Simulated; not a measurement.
# Mg8Br4O4, PBE: a self-consistent calculation at fixed positions

Program: an electronic-structure code (development build), plane waves with its own PAW datasets. The cell is a known structure type with other elements put in, at an estimated volume. It was generated, and needn't be a real material.

## Input

Lengths are in Å, energies in eV and positions fractional. Keys for the starting density, mixing and convergence are left out.

```yaml
crystal:
  lattice:
    - [0.0, 6.172749, 0.0]
    - [7.782474, -3.086375, 0.0]
    - [1.192434, 0.0, -5.80394]
  atoms:
    - { symbol: Mg, position: [0.76004, 0.85326, 0.77805] }
    - { symbol: Mg, position: [0.90678, 0.14674, 0.72195] }
    - { symbol: Mg, position: [0.23996, 0.14674, 0.22195] }
    - { symbol: Mg, position: [0.09322, 0.85326, 0.27805] }
    - { symbol: Mg, position: [0.34078, 0.4898, 0.78933] }
    - { symbol: Mg, position: [0.85098, 0.5102, 0.71067] }
    - { symbol: Mg, position: [0.65922, 0.5102, 0.21067] }
    - { symbol: Mg, position: [0.14902, 0.4898, 0.28933] }
    - { symbol: Br, position: [0.4464, 0.22788, 0.67677] }
    - { symbol: Br, position: [0.21852, 0.77212, 0.82323] }
    - { symbol: Br, position: [0.5536, 0.77212, 0.32323] }
    - { symbol: Br, position: [0.78148, 0.22788, 0.17677] }
    - { symbol: O, position: [0.6605, 0.6056, 0.8411] }
    - { symbol: O, position: [0.0549, 0.3944, 0.6589] }
    - { symbol: O, position: [0.3395, 0.3944, 0.1589] }
    - { symbol: O, position: [0.9451, 0.6056, 0.3411] }
kpoints:
  mp_grid: { grid: [3, 3, 3], shift: [0.0, 0.0, 0.0] }
magnetization:
  spin_polarized: false
scf:
  occupations: { method: fermi_dirac }
  lower_state_search: "off"
hamiltonian:
  pseudopotentials: { kind: paw }
  xc: pbe
basis:
  ecutwfc: 420
```

## Result

- Free energy: -28806.9398 eV per cell, -1800.4337 eV per atom (its zero depends on the PAW datasets)
- Energy extrapolated to zero smearing: -28806.9397 eV per cell
- Valence electrons: 132
- k-points at the start of the run: 10
- Spin: not polarised

Electrons near each atom are the smooth valence density's integral over a sphere (radii in Å: Mg 1.40, Br 1.40, O 0.95). The spheres may overlap, only waves up to 11 Å⁻¹ are summed, and the values aren't ionic charges.

| Atom | Electrons |
|---|---|
| Mg 1 | 9.35 |
| Mg 2 | 9.35 |
| Mg 3 | 9.35 |
| Mg 4 | 9.35 |
| Mg 5 | 9.72 |
| Mg 6 | 9.72 |
| Mg 7 | 9.72 |
| Mg 8 | 9.72 |
| Br 9 | 6.15 |
| Br 10 | 6.15 |
| Br 11 | 6.15 |
| Br 12 | 6.15 |
| O 13 | 5.81 |
| O 14 | 5.81 |
| O 15 | 5.81 |
| O 16 | 5.81 |

Long-wave Fourier components of the smooth valence density, as its integral over the cell times exp(-iG·r), in electrons:

| h k l | d, Å | Re | Im |
|---|---|---|---|
| 0 1 0 | 7.623 | -29.4 | 0.00 |
| 1 0 0 | 5.722 | 13.1 | 0.00 |
| 1 -1 0 | 5.722 | 13.1 | 0.00 |
| 1 0 1 | 4.238 | -28.8 | 0.00 |
| 1 -1 -1 | 4.238 | 28.8 | 0.00 |
| 1 -1 1 | 3.929 | -7.54 | 0.00 |
| 1 0 -1 | 3.929 | 7.54 | 0.00 |
| 1 1 0 | 3.924 | -5.86 | 0.00 |
| 1 -2 0 | 3.924 | -5.86 | 0.00 |
| 0 2 0 | 3.812 | 12.3 | 0.00 |
| 1 1 1 | 3.514 | 7.30 | 0.00 |
| 1 -2 -1 | 3.514 | -7.30 | 0.00 |
| 2 -1 0 | 3.086 | -14.4 | 0.00 |
| 1 1 -1 | 3.039 | 8.97 | 0.00 |

This state isn't known to be the ground state.
